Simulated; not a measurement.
# O2Gd2H2, PBE: a self-consistent calculation at fixed positions

Program: an electronic-structure code (development build), plane waves with its own PAW datasets. The cell is a known structure type with other elements put in, then strained and with its atoms displaced. It was generated, and needn't be a real material.

## Input

Lengths are in Å, energies in eV and positions fractional. Keys for the starting density, mixing and convergence are left out.

```yaml
crystal:
  lattice:
    - [3.65155, 0.109056, -0.058086]
    - [0.108865, 3.600238, 0.017389]
    - [1.366139, 0.07264, 5.987474]
  atoms:
    - { symbol: O, position: [0.939507, 0.255244, 0.233686] }
    - { symbol: O, position: [0.076201, 0.740365, 0.760027] }
    - { symbol: Gd, position: [0.481795, 0.244817, 0.838046] }
    - { symbol: Gd, position: [0.477149, 0.772456, 0.17578] }
    - { symbol: H, position: [0.644349, 0.254281, 0.380204] }
    - { symbol: H, position: [0.322963, 0.717964, 0.620248] }
kpoints:
  mp_grid: { grid: [5, 5, 3], shift: [0.0, 0.0, 0.0] }
magnetization:
  spin_polarized: false
scf:
  occupations: { method: fermi_dirac }
  lower_state_search: "off"
hamiltonian:
  pseudopotentials: { kind: paw }
  xc: pbe
basis:
  ecutwfc: 420
```

## Result

- Free energy: -19818.4108 eV per cell, -3303.0685 eV per atom (its zero depends on the PAW datasets)
- Energy extrapolated to zero smearing: -19817.7759 eV per cell
- Valence electrons: 50
- k-points at the start of the run: 38
- Spin: not polarised

Electrons near each atom are the smooth valence density's integral over a sphere (radii in Å: O 0.95, Gd 1.40, H 0.66). The spheres may overlap, only waves up to 11 Å⁻¹ are summed, and the values aren't ionic charges.

| Atom | Electrons |
|---|---|
| O 1 | 5.61 |
| O 2 | 5.70 |
| Gd 3 | 16.12 |
| Gd 4 | 16.10 |
| H 5 | 0.66 |
| H 6 | 0.80 |

Long-wave Fourier components of the smooth valence density, as its integral over the cell times exp(-iG·r), in electrons:

| h k l | d, Å | Re | Im |
|---|---|---|---|
| 0 0 1 | 6.008 | 14.6 | -0.68 |
| 0 1 0 | 3.595 | 1.52 | -0.23 |
| 1 0 0 | 3.569 | -15.9 | -3.63 |
| 1 0 1 | 3.390 | -5.84 | -1.03 |
| 0 1 1 | 3.100 | 9.88 | -2.25 |
| 0 1 -1 | 3.070 | -7.81 | 0.27 |
| 0 0 2 | 3.004 | -19.5 | 0.63 |
| 1 0 -1 | 2.823 | -12.7 | -1.52 |
| 1 1 0 | 2.607 | 2.45 | 0.01 |
| 1 0 2 | 2.575 | 1.72 | 0.32 |
| 1 1 1 | 2.544 | -23.8 | -0.49 |
| 1 -1 0 | 2.464 | -5.94 | -0.17 |
| 1 -1 1 | 2.396 | 20.0 | 1.67 |
| 0 1 2 | 2.318 | 13.0 | -1.88 |

This state isn't known to be the ground state.
